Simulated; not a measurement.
# La2Fe2As2O2, r2SCAN with spin-orbit coupling: a self-consistent calculation at fixed positions

Program: an electronic-structure code (development build), plane waves with its own PAW datasets. The cell matches entry 4107570 of the Crystallography Open Database, at 1.002 times its volume per atom.

## Input

Lengths are in Å, energies in eV and positions fractional. Keys for the starting density, mixing and convergence are left out.

```yaml
crystal:
  lattice:
    - [4.037942, 0.0, 0.0]
    - [0.0, 4.037942, 0.0]
    - [0.0, 0.0, 8.746559]
  atoms:
    - { symbol: La, position: [0.25, 0.25, 0.14154] }
    - { symbol: La, position: [0.75, 0.75, 0.85846] }
    - { symbol: Fe, position: [0.75, 0.25, 0.5], spin: 4, spin_axis: [-0.43693, -0.1845, -0.88037] }
    - { symbol: Fe, position: [0.25, 0.75, 0.5], spin: 4, spin_axis: [-0.43693, -0.1845, -0.88037] }
    - { symbol: As, position: [0.25, 0.25, 0.6512] }
    - { symbol: As, position: [0.75, 0.75, 0.3488] }
    - { symbol: O, position: [0.75, 0.25, 0.0] }
    - { symbol: O, position: [0.25, 0.75, 0.0] }
kpoints:
  mp_grid: { grid: [5, 5, 2], shift: [0.5, 0.5, 0.0] }
magnetization:
  noncollinear: true
  spin_orbit: true
scf:
  occupations: { method: fermi_dirac }
hamiltonian:
  pseudopotentials: { kind: paw_fr }
  xc: r2scan
basis:
  ecutwfc: 500
```

## Result

- Free energy: -32341.3428 eV per cell, -4042.6678 eV per atom (its zero depends on the PAW datasets)
- Energy extrapolated to zero smearing: -32341.2779 eV per cell
- Valence electrons: 96
- k-points at the start of the run: 50 (the crystal's symmetry wasn't imposed)
- Spin: spinor wavefunctions
- Total spin moment of the cell: about (0.0, 0.0, 0.0) μB

Electrons near each atom are the smooth valence density's integral over a sphere (radii in Å: La 1.40, Fe 1.40, As 1.40, O 0.95). The spheres may overlap, only waves up to 11 Å⁻¹ are summed, and the values aren't ionic charges. The spin moments are the program's own, under a smooth weight round each atom that overlaps its neighbours', so an atom can show some of a neighbour's spin and they needn't add up to the total.

| Atom | Electrons | Spin moment (x, y, z), μB |
|---|---|---|
| La 1 | 8.28 | 0.00, 0.00, 0.00 |
| La 2 | 8.28 | 0.00, 0.00, 0.00 |
| Fe 3 | 15.67 | -1.14, -0.48, -2.29 |
| Fe 4 | 15.67 | 1.14, 0.48, 2.29 |
| As 5 | 14.40 | 0.00, 0.00, 0.00 |
| As 6 | 14.40 | 0.00, 0.00, 0.00 |
| O 7 | 5.76 | 0.00, 0.00, 0.01 |
| O 8 | 5.76 | 0.00, 0.00, -0.01 |

Long-wave Fourier components of the smooth valence density, as its integral over the cell times exp(-iG·r), in electrons:

| h k l | d, Å | Re | Im |
|---|---|---|---|
| 0 0 1 | 8.747 | -23.4 | 0.00 |
| 0 0 2 | 4.373 | 27.1 | 0.00 |
| 0 1 1 | 3.666 | 10.2 | 0.00 |
| 0 1 -1 | 3.666 | -10.2 | 0.00 |
| 1 0 1 | 3.666 | 10.2 | 0.00 |
| 1 0 -1 | 3.666 | -10.2 | 0.00 |
| 0 1 2 | 2.967 | -26.7 | 0.00 |
| 0 1 -2 | 2.967 | 26.7 | 0.00 |
| 1 0 2 | 2.967 | -26.7 | 0.00 |
| 1 0 -2 | 2.967 | 26.7 | 0.00 |
| 0 0 3 | 2.916 | -1.24 | 0.00 |
| 1 1 0 | 2.855 | 4.09 | 0.00 |
| 1 -1 0 | 2.855 | -4.09 | 0.00 |
| 1 1 1 | 2.714 | -6.21 | 0.00 |

This state isn't known to be the ground state.
